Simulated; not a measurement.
# BiAg, a composed functional: a self-consistent calculation at fixed positions

Program: an electronic-structure code (development build), plane waves with its own PAW datasets. The system is an isolated atom, molecule or cluster in a periodic box.

## Input

Lengths are in Å, energies in eV and positions fractional. Keys for the starting density, mixing and convergence are left out.

```yaml
crystal:
  lattice:
    - [11.793503, 0.0, 0.0]
    - [0.0, 12.09851, 0.0]
    - [0.0, 0.0, 9.999186]
  atoms:
    - { symbol: Bi, position: [0.247021, 0.57003, 0.974732] }
    - { symbol: Ag, position: [0.314231, 0.847676, 0.844604] }
kpoints:
  mp_grid: { grid: [1, 1, 1], shift: [0.0, 0.0, 0.0] }
magnetization:
  spin_polarized: false
scf:
  occupations: { method: fermi_dirac, width: 0.0883 }
  lower_state_search: "off"
hamiltonian:
  pseudopotentials: { kind: paw }
  xc: { exchange: slater, correlation: pbe }
basis:
  ecutwfc: 420
```

## Result

- Free energy: -19384.1745 eV per cell, -9692.0873 eV per atom (its zero depends on the PAW datasets)
- Energy extrapolated to zero smearing: -19384.0516 eV per cell
- Valence electrons: 34
- k-points at the start of the run: 1
- Spin: not polarised

Electrons near each atom are the smooth valence density's integral over a sphere (radii in Å: Bi 1.40, Ag 1.40). The spheres may overlap, only waves up to 11 Å⁻¹ are summed, and the values aren't ionic charges.

| Atom | Electrons |
|---|---|
| Bi 1 | 12.64 |
| Ag 2 | 17.77 |

Long-wave Fourier components of the smooth valence density, as its integral over the cell times exp(-iG·r), in electrons:

| h k l | d, Å | Re | Im |
|---|---|---|---|
| 0 1 0 | 12.098 | -2.38 | 21.3 |
| 1 0 0 | 11.793 | -6.95 | -31.2 |
| 0 0 1 | 9.999 | 24.0 | 17.3 |
| 1 1 0 | 8.445 | 15.1 | -2.78 |
| 1 -1 0 | 8.445 | -23.6 | 8.51 |
| 0 1 1 | 7.707 | -19.1 | 20.2 |
| 0 1 -1 | 7.707 | 6.72 | 7.36 |
| 1 0 1 | 7.627 | 11.9 | -27.9 |
| 1 0 -1 | 7.627 | -19.2 | -16.6 |
| 1 1 1 | 6.452 | 20.5 | 11.6 |
| 1 1 -1 | 6.452 | 0.09 | -5.14 |
| 1 -1 1 | 6.452 | -13.9 | -5.57 |
| 1 -1 -1 | 6.452 | -16.1 | 24.1 |
| 0 2 0 | 6.049 | 2.00 | 6.30 |

This state isn't known to be the ground state.
